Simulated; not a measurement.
# Hg2Cs4S4, PBEsol with spin-orbit coupling: a self-consistent calculation at fixed positions

Program: an electronic-structure code (development build), plane waves with its own PAW datasets. The cell is a known structure type with other elements put in, at an estimated volume. It was generated, and needn't be a real material.

## Input

Lengths are in Å, energies in eV and positions fractional. Keys for the starting density, mixing and convergence are left out.

```yaml
crystal:
  lattice:
    - [7.964212, 0.0, 0.0]
    - [0.0, 10.051668, 0.0]
    - [0.0, 0.0, 4.584172]
  atoms:
    - { symbol: Hg, position: [0.5, 0.5, 0.0] }
    - { symbol: Hg, position: [0.0, 0.0, 0.0] }
    - { symbol: Cs, position: [0.39222, 0.83311, 0.5] }
    - { symbol: Cs, position: [0.60778, 0.16689, 0.5] }
    - { symbol: Cs, position: [0.89222, 0.66689, 0.5] }
    - { symbol: Cs, position: [0.10778, 0.33311, 0.5] }
    - { symbol: S, position: [0.23025, 0.59445, 0.0] }
    - { symbol: S, position: [0.76975, 0.40555, 0.0] }
    - { symbol: S, position: [0.73025, 0.90555, 0.0] }
    - { symbol: S, position: [0.26975, 0.09445, 0.0] }
kpoints:
  mp_grid: { grid: [3, 2, 4], shift: [0.5, 0.5, 0.0] }
magnetization:
  noncollinear: true
  spin_orbit: true
scf:
  occupations: { method: gaussian, width: 0.0208 }
hamiltonian:
  pseudopotentials: { kind: paw_fr }
  xc: pbesol
basis:
  ecutwfc: 420
```

## Result

- Free energy: -53324.0625 eV per cell, -5332.4063 eV per atom (its zero depends on the PAW datasets)
- Energy extrapolated to zero smearing: -53324.0625 eV per cell
- Valence electrons: 100
- k-points at the start of the run: 6
- Spin: spinor wavefunctions, with every site's spin moment under 0.01 μB

Electrons near each atom are the smooth valence density's integral over a sphere (radii in Å: Hg 1.40, Cs 1.40, S 1.32). The spheres may overlap, only waves up to 11 Å⁻¹ are summed, and the values aren't ionic charges.

| Atom | Electrons |
|---|---|
| Hg 1 | 18.68 |
| Hg 2 | 18.68 |
| Cs 3 | 6.69 |
| Cs 4 | 6.69 |
| Cs 5 | 6.69 |
| Cs 6 | 6.69 |
| S 7 | 5.26 |
| S 8 | 5.26 |
| S 9 | 5.26 |
| S 10 | 5.26 |

Long-wave Fourier components of the smooth valence density, as its integral over the cell times exp(-iG·r), in electrons:

| h k l | d, Å | Re | Im |
|---|---|---|---|
| 1 1 0 | 6.242 | 22.7 | 0.00 |
| 1 -1 0 | 6.242 | 22.7 | 0.00 |
| 0 2 0 | 5.026 | 28.6 | 0.00 |
| 0 0 1 | 4.584 | 28.0 | 0.00 |
| 1 2 0 | 4.250 | -4.50 | 0.00 |
| 1 -2 0 | 4.250 | 4.50 | 0.00 |
| 2 0 0 | 3.982 | 18.5 | 0.00 |
| 2 1 0 | 3.702 | -12.7 | 0.00 |
| 2 -1 0 | 3.702 | 12.7 | 0.00 |
| 1 1 1 | 3.695 | 34.0 | 0.00 |
| 1 1 -1 | 3.695 | 34.0 | 0.00 |
| 1 -1 1 | 3.695 | 34.0 | 0.00 |
| 1 -1 -1 | 3.695 | 34.0 | 0.00 |
| 0 2 1 | 3.387 | 39.5 | 0.00 |

This state isn't known to be the ground state.
